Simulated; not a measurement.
# Sm2Ni2Al8, PBE: a self-consistent calculation at fixed positions

Program: an electronic-structure code (development build), plane waves with its own PAW datasets. The cell is strained, with displaced atoms. It was generated, and needn't be a real material.

## Input

Lengths are in Å, energies in eV and positions fractional. Keys for the starting density, mixing and convergence are left out.

```yaml
crystal:
  lattice:
    - [4.169182, 0.037232, 0.008681]
    - [2.013751, -8.101989, -0.004014]
    - [-0.014014, -0.007088, -6.77383]
  atoms:
    - { symbol: Sm, position: [0.378912, 0.232711, 0.742383] }
    - { symbol: Sm, position: [0.61733, 0.770281, 0.250247] }
    - { symbol: Ni, position: [0.726822, 0.545552, 0.742424] }
    - { symbol: Ni, position: [0.291685, 0.458989, 0.246806] }
    - { symbol: Al, position: [0.19179, 0.619575, 0.949809] }
    - { symbol: Al, position: [0.784588, 0.385155, 0.446184] }
    - { symbol: Al, position: [0.802014, 0.388988, 0.052045] }
    - { symbol: Al, position: [0.204305, 0.612035, 0.550928] }
    - { symbol: Al, position: [0.589095, 0.848737, 0.75252] }
    - { symbol: Al, position: [0.417897, 0.162124, 0.257502] }
    - { symbol: Al, position: [0.018246, 0.994351, 0.014238] }
    - { symbol: Al, position: [0.009359, 0.999435, 0.497442] }
kpoints:
  mp_grid: { grid: [5, 3, 3], shift: [0.5, 0.0, 0.0] }
magnetization:
  spin_polarized: false
scf:
  occupations: { method: fermi_dirac }
  lower_state_search: "off"
hamiltonian:
  pseudopotentials: { kind: paw }
  xc: pbe
basis:
  ecutwfc: 420
```

## Result

- Free energy: -32465.7216 eV per cell, -2705.4768 eV per atom (its zero depends on the PAW datasets)
- Energy extrapolated to zero smearing: -32464.9077 eV per cell
- Valence electrons: 92
- k-points at the start of the run: 23
- Spin: not polarised

Electrons near each atom are the smooth valence density's integral over a sphere (radii in Å: Sm 1.40, Ni 1.38, Al 1.40). The spheres may overlap, only waves up to 11 Å⁻¹ are summed, and the values aren't ionic charges.

| Atom | Electrons |
|---|---|
| Sm 1 | 13.69 |
| Sm 2 | 13.71 |
| Ni 3 | 17.86 |
| Ni 4 | 17.92 |
| Al 5 | 2.19 |
| Al 6 | 2.23 |
| Al 7 | 2.19 |
| Al 8 | 2.22 |
| Al 9 | 1.97 |
| Al 10 | 2.00 |
| Al 11 | 1.87 |
| Al 12 | 1.89 |

Long-wave Fourier components of the smooth valence density, as its integral over the cell times exp(-iG·r), in electrons:

| h k l | d, Å | Re | Im |
|---|---|---|---|
| 0 1 0 | 8.120 | -29.7 | 0.52 |
| 0 0 1 | 6.774 | -1.23 | -0.33 |
| 0 1 1 | 5.207 | 12.3 | 0.39 |
| 0 1 -1 | 5.196 | -11.6 | 0.66 |
| 0 2 0 | 4.060 | 7.06 | -0.19 |
| 1 0 0 | 4.055 | -20.6 | 0.04 |
| 1 1 0 | 4.021 | -16.5 | 0.10 |
| 1 0 -1 | 3.486 | 15.5 | -2.48 |
| 0 2 1 | 3.485 | 19.4 | 0.20 |
| 0 2 -1 | 3.479 | -19.1 | 1.24 |
| 1 0 1 | 3.472 | -14.4 | 1.11 |
| 1 1 -1 | 3.463 | -15.7 | 2.90 |
| 1 1 1 | 3.452 | 16.4 | -1.69 |
| 0 0 2 | 3.387 | -45.5 | -2.88 |

This state isn't known to be the ground state.
